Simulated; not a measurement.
# GeS4CrLi2, a composed functional: a self-consistent calculation at fixed positions

Program: an electronic-structure code (development build), plane waves with its own PAW datasets. The cell is a known structure type with other elements put in, at an estimated volume. It was generated, and needn't be a real material.

## Input

Lengths are in Å, energies in eV and positions fractional. Keys for the starting density, mixing and convergence are left out.

```yaml
crystal:
  lattice:
    - [-3.13302, 3.13302, 3.71202]
    - [3.13302, -3.13302, 3.71202]
    - [3.13302, 3.13302, -3.71202]
  atoms:
    - { symbol: Ge, position: [0.5, 0.5, 0.0] }
    - { symbol: S, position: [0.14205, 0.53335, 0.0] }
    - { symbol: S, position: [0.46665, 0.46665, 0.6087] }
    - { symbol: S, position: [0.53335, 0.14205, 0.0] }
    - { symbol: S, position: [0.85795, 0.85795, 0.3913] }
    - { symbol: Cr, position: [0.0, 0.0, 0.0] }
    - { symbol: Li, position: [0.75, 0.25, 0.5] }
    - { symbol: Li, position: [0.25, 0.75, 0.5] }
kpoints:
  mp_grid: { grid: [4, 4, 4], shift: [0.0, 0.0, 0.0] }
magnetization:
  spin_polarized: false
scf:
  occupations: { method: fermi_dirac }
  lower_state_search: "off"
hamiltonian:
  pseudopotentials: { kind: paw }
  xc: { exchange: r2scan, correlation: pbe }
basis:
  ecutwfc: 500
```

## Result

- Free energy: -11721.6188 eV per cell, -1465.2023 eV per atom (its zero depends on the PAW datasets)
- Energy extrapolated to zero smearing: -11721.6093 eV per cell
- Valence electrons: 58
- k-points at the start of the run: 13
- Spin: not polarised

Electrons near each atom are the smooth valence density's integral over a sphere (radii in Å: Ge 1.40, S 1.32, Cr 1.40, Li 1.40). The spheres may overlap, only waves up to 11 Å⁻¹ are summed, and the values aren't ionic charges.

| Atom | Electrons |
|---|---|
| Ge 1 | 13.89 |
| S 2 | 5.53 |
| S 3 | 5.53 |
| S 4 | 5.53 |
| S 5 | 5.53 |
| Cr 6 | 12.46 |
| Li 7 | 3.06 |
| Li 8 | 3.06 |

Long-wave Fourier components of the smooth valence density, as its integral over the cell times exp(-iG·r), in electrons:

| h k l | d, Å | Re | Im |
|---|---|---|---|
| 0 1 0 | 4.788 | -3.24 | 0.00 |
| 0 1 -1 | 4.788 | -3.24 | 0.00 |
| 1 0 0 | 4.788 | -3.24 | 0.00 |
| 1 0 -1 | 4.788 | -3.24 | 0.00 |
| 0 0 1 | 4.431 | 19.9 | 0.00 |
| 1 -1 0 | 4.431 | 19.9 | 0.00 |
| 1 1 -1 | 3.712 | 10.4 | 0.00 |
| 1 -1 1 | 3.133 | 14.2 | 0.00 |
| 1 -1 -1 | 3.133 | 14.2 | 0.00 |
| 0 2 -1 | 2.845 | 21.5 | -7.73 |
| 1 1 0 | 2.845 | 21.5 | 7.73 |
| 1 1 -2 | 2.845 | 21.5 | 7.73 |
| 2 0 -1 | 2.845 | 21.5 | -7.73 |
| 0 1 1 | 2.622 | 0.73 | -4.26 |

This state isn't known to be the ground state.
